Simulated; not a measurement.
# SbF6Na, a composed functional: a self-consistent calculation at fixed positions

Program: an electronic-structure code (development build), plane waves with its own PAW datasets. The cell is strained, with displaced atoms. It was generated, and needn't be a real material.

## Input

Lengths are in Å, energies in eV and positions fractional. Keys for the starting density, mixing and convergence are left out.

```yaml
crystal:
  lattice:
    - [-0.075992, 4.127385, 4.080752]
    - [4.08157, -0.040297, 4.045057]
    - [4.114861, 4.124982, -0.073589]
  atoms:
    - { symbol: Sb, position: [0.01555, 0.036263, 0.986074] }
    - { symbol: F, position: [0.774857, 0.282676, 0.206257] }
    - { symbol: F, position: [0.204817, 0.809143, 0.206444] }
    - { symbol: F, position: [0.230891, 0.760219, 0.803263] }
    - { symbol: F, position: [0.818052, 0.22015, 0.757384] }
    - { symbol: F, position: [0.203508, 0.237461, 0.791676] }
    - { symbol: F, position: [0.749542, 0.791863, 0.226546] }
    - { symbol: Na, position: [0.542575, 0.54883, 0.413681] }
kpoints:
  mp_grid: { grid: [2, 2, 2], shift: [0, 0, 0] }
magnetization:
  spin_polarized: false
scf:
  occupations: { method: fermi_dirac, width: 0.0135 }
hamiltonian:
  pseudopotentials: { kind: paw }
  xc: { preset: r2scan0, exx: 0.131 }
basis:
  ecutwfc: 500
```

## Result

The hybrid ran on the mesh above. Its free energy and density were then corrected to a 4×4×4 mesh, by adding the change that an r2SCAN run showed between the two meshes.

- Free energy: -12845.6795 eV per cell, -1605.7099 eV per atom (its zero depends on the PAW datasets)
- Valence electrons: 66
- k-points at the start of the run: 8
- Spin: not polarised

Electrons near each atom are the smooth valence density's integral over a sphere (radii in Å: Sb 1.40, F 0.96, Na 1.40). The spheres may overlap, only waves up to 11 Å⁻¹ are summed, and the values aren't ionic charges.

| Atom | Electrons |
|---|---|
| Sb 1 | 15.85 |
| F 2 | 6.81 |
| F 3 | 6.93 |
| F 4 | 6.79 |
| F 5 | 6.86 |
| F 6 | 7.05 |
| F 7 | 6.77 |
| Na 8 | 8.83 |

Long-wave Fourier components of the smooth valence density, as its integral over the cell times exp(-iG·r), in electrons:

| h k l | d, Å | Re | Im |
|---|---|---|---|
| 1 0 0 | 4.809 | 12.0 | 0.96 |
| 0 0 1 | 4.806 | 13.2 | -3.06 |
| 0 1 0 | 4.754 | 8.47 | -0.51 |
| 1 1 1 | 4.692 | 8.88 | -2.59 |
| 1 0 1 | 4.146 | 31.6 | 1.99 |
| 0 1 1 | 4.135 | 30.2 | 0.68 |
| 1 1 0 | 4.098 | 28.5 | -11.9 |
| 1 0 -1 | 2.950 | 3.50 | -10.6 |
| 1 -1 0 | 2.943 | 6.05 | 2.50 |
| 0 1 -1 | 2.929 | 2.71 | -6.34 |
| 1 1 2 | 2.913 | 5.15 | 2.82 |
| 2 1 1 | 2.901 | 5.55 | -7.35 |
| 1 2 1 | 2.873 | 3.69 | -3.14 |
| 1 -1 -1 | 2.516 | 4.78 | 2.81 |

This state isn't known to be the ground state.
